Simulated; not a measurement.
# LaPb3C2CuRb, a composed functional: a self-consistent calculation at fixed positions

Program: an electronic-structure code (development build), plane waves with its own PAW datasets. The cell is a stack of two films. It was generated, and needn't be a real material.

## Input

Lengths are in Å, energies in eV and positions fractional. Keys for the starting density, mixing and convergence are left out.

```yaml
crystal:
  lattice:
    - [4.841912, -0.031208, -0.010839]
    - [0.042079, -6.603525, 0.066066]
    - [-0.016366, -0.073983, 7.307739]
  atoms:
    - { symbol: La, position: [0.368486, 0.309542, 0.118733] }
    - { symbol: Pb, position: [0.876874, 0.565214, 0.370691] }
    - { symbol: Pb, position: [0.876666, 0.061883, 0.363477] }
    - { symbol: Pb, position: [0.374115, 0.803608, 0.121119] }
    - { symbol: C, position: [0.538793, 0.994054, 0.71162] }
    - { symbol: C, position: [0.791645, 0.991207, 0.711107] }
    - { symbol: Cu, position: [0.171283, 0.991986, 0.712457] }
    - { symbol: Rb, position: [0.663784, 0.490287, 0.71866] }
kpoints:
  mp_grid: { grid: [4, 3, 3], shift: [0.5, 0.0, 0.5] }
magnetization:
  spin_polarized: true
scf:
  occupations: { method: gaussian, width: 0.0435 }
hamiltonian:
  pseudopotentials: { kind: paw }
  xc:
    exchange: { pbe: { weight: 1.0, kappa: 0.795, mu: 0.1078 } }
    correlation: lyp
basis:
  ecutwfc: 420
```

## Result

- Free energy: -51474.4444 eV per cell, -6434.3055 eV per atom (its zero depends on the PAW datasets)
- Energy extrapolated to zero smearing: -51474.4413 eV per cell
- Valence electrons: 89
- k-points at the start of the run: 18
- Spin: collinear, with every site's spin moment under 0.01 μB

Electrons near each atom are the smooth valence density's integral over a sphere (radii in Å: La 1.40, Pb 1.40, C 1.06, Cu 1.40, Rb 1.40). The spheres may overlap, only waves up to 11 Å⁻¹ are summed, and the values aren't ionic charges.

| Atom | Electrons |
|---|---|
| La 1 | 8.20 |
| Pb 2 | 12.10 |
| Pb 3 | 12.02 |
| Pb 4 | 12.01 |
| C 5 | 4.42 |
| C 6 | 4.40 |
| Cu 7 | 19.14 |
| Rb 8 | 7.52 |

Long-wave Fourier components of the smooth valence density, as its integral over the cell times exp(-iG·r), in electrons:

| h k l | d, Å | Re | Im |
|---|---|---|---|
| 0 0 1 | 7.307 | -8.63 | -0.99 |
| 0 1 0 | 6.602 | 18.6 | 4.53 |
| 0 1 1 | 4.949 | -1.56 | 17.9 |
| 0 1 -1 | 4.850 | -5.04 | -13.6 |
| 1 0 0 | 4.842 | 5.40 | -3.32 |
| 1 0 -1 | 4.045 | -25.8 | -15.4 |
| 1 0 1 | 4.027 | -9.91 | -15.8 |
| 1 1 0 | 3.929 | 10.6 | -18.0 |
| 1 -1 0 | 3.881 | 4.45 | -13.9 |
| 0 0 2 | 3.653 | -24.7 | -8.24 |
| 1 1 1 | 3.472 | 11.2 | 8.01 |
| 1 -1 -1 | 3.450 | -19.8 | -4.03 |
| 1 1 -1 | 3.448 | -11.9 | -6.35 |
| 1 -1 1 | 3.405 | 12.2 | 13.9 |

This state isn't known to be the ground state.
